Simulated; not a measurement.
# As2Sb2Rb2, PBEsol with spin-orbit coupling: a self-consistent calculation at fixed positions

Program: an electronic-structure code (development build), plane waves with its own PAW datasets. The cell is a known structure type with other elements put in, then strained and with its atoms displaced. It was generated, and needn't be a real material.

## Input

Lengths are in Å, energies in eV and positions fractional. Keys for the starting density, mixing and convergence are left out.

```yaml
crystal:
  lattice:
    - [4.525265, -0.006209, 0.009828]
    - [-0.006209, 4.533255, 0.020779]
    - [0.018012, 0.038082, 8.252147]
  atoms:
    - { symbol: As, position: [0.971646, 0.498137, 0.212824] }
    - { symbol: As, position: [0.46172, 0.998141, 0.796403] }
    - { symbol: Sb, position: [0.00351, 0.039404, 0.005809] }
    - { symbol: Sb, position: [0.532015, 0.500915, 0.009589] }
    - { symbol: Rb, position: [0.977223, 0.514152, 0.656189] }
    - { symbol: Rb, position: [0.557938, 0.011274, 0.359068] }
kpoints:
  mp_grid: { grid: [4, 4, 2], shift: [0.5, 0.5, 0.5] }
magnetization:
  noncollinear: true
  spin_orbit: true
scf:
  occupations: { method: gaussian, width: 0.0132 }
hamiltonian:
  pseudopotentials: { kind: paw_fr }
  xc: pbesol
basis:
  ecutwfc: 420
```

## Result

- Free energy: -28880.9597 eV per cell, -4813.4933 eV per atom (its zero depends on the PAW datasets)
- Energy extrapolated to zero smearing: -28880.9595 eV per cell
- Valence electrons: 78
- k-points at the start of the run: 16
- Spin: spinor wavefunctions, with every site's spin moment under 0.01 μB

Electrons near each atom are the smooth valence density's integral over a sphere (radii in Å: As 1.40, Sb 1.40, Rb 1.40). The spheres may overlap, only waves up to 11 Å⁻¹ are summed, and the values aren't ionic charges.

| Atom | Electrons |
|---|---|
| As 1 | 14.08 |
| As 2 | 14.01 |
| Sb 3 | 13.14 |
| Sb 4 | 13.14 |
| Rb 5 | 7.50 |
| Rb 6 | 7.51 |

Long-wave Fourier components of the smooth valence density, as its integral over the cell times exp(-iG·r), in electrons:

| h k l | d, Å | Re | Im |
|---|---|---|---|
| 0 0 1 | 8.252 | 25.5 | -1.08 |
| 0 1 0 | 4.533 | -0.34 | -2.66 |
| 1 0 0 | 4.525 | 0.72 | 4.32 |
| 0 0 2 | 4.126 | -2.27 | -0.62 |
| 0 1 1 | 3.989 | -1.16 | 11.5 |
| 1 0 1 | 3.975 | 5.56 | -13.5 |
| 1 0 -1 | 3.961 | -5.87 | 13.4 |
| 0 1 -1 | 3.958 | 0.98 | -16.7 |
| 1 -1 0 | 3.207 | -11.1 | -3.62 |
| 1 1 0 | 3.198 | -10.9 | -7.40 |
| 0 1 2 | 3.065 | 1.52 | 16.5 |
| 1 0 2 | 3.055 | 0.09 | -15.8 |
| 1 0 -2 | 3.042 | -2.68 | 18.7 |
| 0 1 -2 | 3.037 | 0.74 | -20.8 |

This state isn't known to be the ground state.
